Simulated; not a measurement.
# Sb4Pr2Pd2, PBE: a self-consistent calculation at fixed positions

Program: an electronic-structure code (development build), plane waves with its own PAW datasets. The cell is strained, with displaced atoms. It was generated, and needn't be a real material.

## Input

Lengths are in Å, energies in eV and positions fractional. Keys for the starting density, mixing and convergence are left out.

```yaml
crystal:
  lattice:
    - [4.457892, -0.025562, 0.078333]
    - [-0.025562, 4.316492, 0.077931]
    - [0.17183, 0.170948, 9.383667]
  atoms:
    - { symbol: Sb, position: [0.765184, 0.250019, 0.51152], spin: 0.0 }
    - { symbol: Sb, position: [0.263778, 0.744875, 0.485651], spin: 0.0 }
    - { symbol: Sb, position: [0.263317, 0.270022, 0.647433], spin: 0.0 }
    - { symbol: Sb, position: [0.809977, 0.740605, 0.317639], spin: 0.0 }
    - { symbol: Pr, position: [0.308634, 0.268083, 0.288054], spin: 2.0 }
    - { symbol: Pr, position: [0.722428, 0.770299, 0.749739], spin: -2.0 }
    - { symbol: Pd, position: [0.765949, 0.277721, 0.990458], spin: 1.0 }
    - { symbol: Pd, position: [0.254835, 0.806725, 0.00952], spin: -1.0 }
kpoints:
  mp_grid: { grid: [4, 4, 2], shift: [0.5, 0.5, 0.0] }
magnetization:
  spin_polarized: true
scf:
  occupations: { method: fermi_dirac, width: 0.0164 }
hamiltonian:
  pseudopotentials: { kind: paw }
  xc: pbe
basis:
  ecutwfc: 420
```

## Result

- Free energy: -53747.2035 eV per cell, -6718.4004 eV per atom (its zero depends on the PAW datasets)
- Energy extrapolated to zero smearing: -53747.1988 eV per cell
- Valence electrons: 122
- k-points at the start of the run: 16
- Spin: collinear
- Total spin moment of the cell: about -0.2 μB

Electrons near each atom are the smooth valence density's integral over a sphere (radii in Å: Sb 1.40, Pr 1.40, Pd 1.40). The spheres may overlap, only waves up to 11 Å⁻¹ are summed, and the values aren't ionic charges. The spin moments are the program's own, from other spheres that don't overlap.

| Atom | Electrons | Spin moment, μB |
|---|---|---|
| Sb 1 | 13.70 | 0.00 |
| Sb 2 | 13.75 | 0.01 |
| Sb 3 | 13.62 | 0.01 |
| Sb 4 | 13.42 | -0.03 |
| Pr 5 | 10.74 | 1.89 |
| Pr 6 | 10.56 | -2.06 |
| Pd 7 | 17.01 | 0.01 |
| Pd 8 | 17.00 | 0.01 |

Long-wave Fourier components of the smooth valence density, as its integral over the cell times exp(-iG·r), in electrons:

| h k l | d, Å | Re | Im |
|---|---|---|---|
| 0 0 1 | 9.374 | -10.7 | -1.51 |
| 0 0 2 | 4.687 | 25.1 | 2.09 |
| 1 0 0 | 4.455 | -0.23 | -0.45 |
| 0 1 0 | 4.314 | 0.21 | -0.67 |
| 1 0 1 | 4.082 | -0.08 | 1.32 |
| 0 1 1 | 3.975 | 10.6 | 4.16 |
| 1 0 -1 | 3.969 | 0.89 | 6.65 |
| 0 1 -1 | 3.866 | -2.56 | 2.18 |
| 1 0 2 | 3.289 | -10.8 | -2.01 |
| 0 1 2 | 3.234 | -10.7 | -5.47 |
| 1 0 -2 | 3.172 | 14.2 | -6.32 |
| 0 0 3 | 3.125 | 27.4 | 4.04 |
| 1 -1 0 | 3.119 | -12.7 | -5.96 |
| 0 1 -2 | 3.118 | 15.2 | -4.37 |

This state isn't known to be the ground state. An open f shell has many self-consistent states, and a run often ends in a higher one.
